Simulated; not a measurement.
# TlBiSe2, r2SCAN: a self-consistent calculation at fixed positions

Program: an electronic-structure code (development build), plane waves with its own PAW datasets. The cell is a known structure type with other elements put in, then strained and with its atoms displaced. It was generated, and needn't be a real material.

## Input

Lengths are in Å, energies in eV and positions fractional. Keys for the starting density, mixing and convergence are left out.

```yaml
crystal:
  lattice:
    - [2.066723, 3.690696, 0.011369]
    - [-2.119977, 3.721442, 0.001705]
    - [0.034919, -2.457303, 7.51242]
  atoms:
    - { symbol: Tl, position: [0.484751, 0.418881, 0.4564] }
    - { symbol: Bi, position: [0.957648, 0.101863, 0.040198] }
    - { symbol: Se, position: [0.271704, 0.273181, 0.786208] }
    - { symbol: Se, position: [0.715078, 0.725763, 0.193037] }
kpoints:
  mp_grid: { grid: [5, 5, 3], shift: [0.0, 0.0, 0.5] }
magnetization:
  spin_polarized: false
scf:
  occupations: { method: fermi_dirac }
  lower_state_search: "off"
hamiltonian:
  pseudopotentials: { kind: paw }
  xc: r2scan
basis:
  ecutwfc: 500
```

## Result

- Free energy: -34826.4178 eV per cell, -8706.6044 eV per atom (its zero depends on the PAW datasets)
- Energy extrapolated to zero smearing: -34826.4172 eV per cell
- Valence electrons: 60
- k-points at the start of the run: 38
- Spin: not polarised

Electrons near each atom are the smooth valence density's integral over a sphere (radii in Å: Tl 1.40, Bi 1.40, Se 1.40). The spheres may overlap, only waves up to 11 Å⁻¹ are summed, and the values aren't ionic charges.

| Atom | Electrons |
|---|---|
| Tl 1 | 11.18 |
| Bi 2 | 12.81 |
| Se 3 | 14.89 |
| Se 4 | 15.30 |

Long-wave Fourier components of the smooth valence density, as the integral over the cell of the density times exp(-iG·r), in electrons:

| h k l | d, Å | Re | Im |
|---|---|---|---|
| 0 0 1 | 7.517 | 10.3 | -5.70 |
| 0 0 2 | 3.758 | -4.92 | -2.88 |
| 1 1 -1 | 3.655 | 2.32 | -3.83 |
| 0 1 0 | 3.619 | -3.32 | -9.43 |
| 1 0 0 | 3.580 | -3.48 | 1.47 |
| 1 1 0 | 3.524 | -7.59 | 0.24 |
| 0 1 -1 | 3.490 | -7.41 | -0.12 |
| 1 0 -1 | 3.443 | -8.00 | 3.57 |
| 1 1 -2 | 3.091 | 36.6 | -0.35 |
| 0 1 1 | 3.071 | 30.0 | 0.22 |
| 1 0 1 | 3.056 | 34.2 | 4.72 |
| 1 1 1 | 2.868 | -10.4 | -10.8 |
| 0 1 -2 | 2.849 | -8.02 | 0.36 |
| 1 0 -2 | 2.816 | -8.80 | 8.65 |

This state isn't known to be the ground state.
